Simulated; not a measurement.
# K2F6CoNa, r2SCAN +U: a self-consistent calculation at fixed positions

Program: an electronic-structure code (development build), plane waves with its own PAW datasets. The cell is a known structure type with other elements put in, then strained and with its atoms displaced. It was generated, and needn't be a real material.

## Input

Lengths are in Å, energies in eV and positions fractional. Keys for the starting density, mixing and convergence are left out.

```yaml
crystal:
  lattice:
    - [-0.021013, 4.046239, 4.073898]
    - [4.124095, -0.084318, 4.137203]
    - [4.076018, 4.061468, -0.036242]
  atoms:
    - { symbol: K, position: [0.238108, 0.233746, 0.248202] }
    - { symbol: K, position: [0.778597, 0.70858, 0.745987] }
    - { symbol: F, position: [0.753251, 0.237737, 0.248785] }
    - { symbol: F, position: [0.264554, 0.75044, 0.243172] }
    - { symbol: F, position: [0.231243, 0.777229, 0.744575] }
    - { symbol: F, position: [0.751409, 0.243809, 0.778419] }
    - { symbol: F, position: [0.253206, 0.213283, 0.757278] }
    - { symbol: F, position: [0.754043, 0.762165, 0.227619] }
    - { symbol: Co, position: [0.961198, 0.994979, 0.011266] }
    - { symbol: Na, position: [0.483122, 0.520406, 0.484456] }
kpoints:
  mp_grid: { grid: [4, 4, 4], shift: [0.0, 0.0, 0.0] }
magnetization:
  spin_polarized: true
scf:
  occupations: { method: fermi_dirac }
hamiltonian:
  pseudopotentials: { kind: paw }
  xc: r2scan
  hubbard:
    projectors: all-electron-ortho-atomic
    sites: [{ species: Co, l: d, u_eff: 3.8 }, { species: F, l: p, u_eff: 0.0 }]
    v: [{ species: [Co, F], l: [d, p], v: 1.1, r_cut: 2.181 }]
basis:
  ecutwfc: 500
```

## Result

- Free energy: -14572.4134 eV per cell, -1457.2413 eV per atom (its zero depends on the PAW datasets)
- Energy extrapolated to zero smearing: -14572.4134 eV per cell
- Valence electrons: 86
- k-points at the start of the run: 36
- Spin: collinear
- Total spin moment of the cell: about 4.0 μB

Electrons near each atom are the smooth valence density's integral over a sphere (radii in Å: K 1.40, F 0.96, Co 1.39, Na 1.40). The spheres may overlap, only waves up to 11 Å⁻¹ are summed, and the values aren't ionic charges. The spin moments are the program's own, from other spheres that don't overlap.

| Atom | Electrons | Spin moment, μB |
|---|---|---|
| K 1 | 7.83 | 0.00 |
| K 2 | 7.82 | 0.00 |
| F 3 | 6.73 | 0.10 |
| F 4 | 6.75 | 0.05 |
| F 5 | 6.73 | 0.10 |
| F 6 | 6.76 | 0.14 |
| F 7 | 6.71 | 0.11 |
| F 8 | 6.76 | 0.16 |
| Co 9 | 16.83 | 3.05 |
| Na 10 | 8.98 | 0.00 |

Long-wave Fourier components of the smooth valence density, as its integral over the cell times exp(-iG·r), in electrons:

| h k l | d, Å | Re | Im |
|---|---|---|---|
| 0 1 0 | 4.821 | 9.56 | 1.33 |
| 0 0 1 | 4.747 | 9.02 | -1.80 |
| 1 0 0 | 4.723 | 8.35 | 2.44 |
| 1 1 1 | 4.691 | 7.77 | 2.11 |
| 1 1 0 | 4.123 | 20.9 | 0.90 |
| 0 1 1 | 4.110 | 21.2 | -2.00 |
| 1 0 1 | 4.095 | 20.7 | 6.97 |
| 0 1 -1 | 2.941 | 17.7 | -0.64 |
| 1 -1 0 | 2.925 | 16.7 | 0.50 |
| 1 2 1 | 2.920 | 17.3 | 3.12 |
| 1 0 -1 | 2.902 | 16.8 | 3.74 |
| 1 1 2 | 2.877 | 17.2 | 7.26 |
| 2 1 1 | 2.871 | 16.0 | 8.83 |
| 1 2 0 | 2.509 | 4.36 | 3.94 |

This state isn't known to be the ground state.
